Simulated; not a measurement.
# O8Nb2Sc2, a composed functional: a self-consistent calculation at fixed positions

Program: an electronic-structure code (development build), plane waves with its own PAW datasets. The cell is disordered. It was generated, and needn't be a real material.

## Input

Lengths are in Å, energies in eV and positions fractional. Keys for the starting density, mixing and convergence are left out.

```yaml
crystal:
  lattice:
    - [4.774566, 1.552136, -0.104559]
    - [-1.439168, 4.950369, 0.349753]
    - [-1.002449, -0.274804, 5.667702]
  atoms:
    - { symbol: O, position: [0.515937, 0.250381, 0.888288] }
    - { symbol: O, position: [0.345509, 0.308047, 0.100364] }
    - { symbol: O, position: [0.126264, 0.864643, 0.689175] }
    - { symbol: O, position: [0.087921, 0.08405, 0.420406] }
    - { symbol: O, position: [0.049284, 0.64597, 0.491919] }
    - { symbol: O, position: [0.174219, 0.033766, 0.152327] }
    - { symbol: O, position: [0.051012, 0.786618, 0.982086] }
    - { symbol: O, position: [0.792782, 0.868458, 0.358029] }
    - { symbol: Nb, position: [0.432843, 0.383697, 0.48826] }
    - { symbol: Nb, position: [0.800025, 0.482538, 0.162897] }
    - { symbol: Sc, position: [0.002767, 0.288466, 0.760238] }
    - { symbol: Sc, position: [0.608214, 0.854038, 0.733815] }
kpoints:
  mp_grid: { grid: [4, 4, 3], shift: [0.0, 0.5, 0.5] }
magnetization:
  spin_polarized: false
scf:
  occupations: { method: fermi_dirac }
  lower_state_search: "off"
hamiltonian:
  pseudopotentials: { kind: paw }
  xc: { exchange: { slater: 0.15, rpbe: 0.85 }, correlation: pbe }
basis:
  ecutwfc: 420
```

## Result

- Free energy: -17834.8590 eV per cell, -1486.2382 eV per atom (its zero depends on the PAW datasets)
- Energy extrapolated to zero smearing: -17834.6986 eV per cell
- Valence electrons: 96
- k-points at the start of the run: 24
- Spin: not polarised

Electrons near each atom are the smooth valence density's integral over a sphere (radii in Å: O 0.95, Nb 1.40, Sc 1.40). The spheres may overlap, only waves up to 11 Å⁻¹ are summed, and the values aren't ionic charges.

| Atom | Electrons |
|---|---|
| O 1 | 5.57 |
| O 2 | 5.57 |
| O 3 | 5.53 |
| O 4 | 5.48 |
| O 5 | 5.58 |
| O 6 | 5.42 |
| O 7 | 5.48 |
| O 8 | 5.44 |
| Nb 9 | 11.29 |
| Nb 10 | 11.12 |
| Sc 11 | 9.59 |
| Sc 12 | 9.50 |

Long-wave Fourier components of the smooth valence density, as the integral over the cell of the density times exp(-iG·r), in electrons:

| h k l | d, Å | Re | Im |
|---|---|---|---|
| 0 0 1 | 5.628 | -3.96 | 2.65 |
| 0 1 0 | 5.150 | -1.24 | -6.08 |
| 1 0 0 | 4.915 | 9.77 | -2.62 |
| 1 0 -1 | 4.143 | -1.76 | 5.36 |
| 0 1 1 | 3.954 | -2.45 | 1.79 |
| 0 1 -1 | 3.662 | 1.89 | -10.2 |
| 1 1 0 | 3.638 | -2.93 | 3.68 |
| 1 -1 0 | 3.478 | 14.1 | -15.0 |
| 1 0 1 | 3.377 | 0.55 | -0.92 |
| 1 -1 -1 | 3.258 | 6.46 | 0.66 |
| 1 1 -1 | 3.199 | -1.18 | -5.08 |
| 1 1 1 | 2.929 | -3.12 | -5.82 |
| 0 0 2 | 2.814 | -1.29 | -2.72 |
| 1 -1 1 | 2.729 | -16.5 | -17.2 |

This state isn't known to be the ground state.
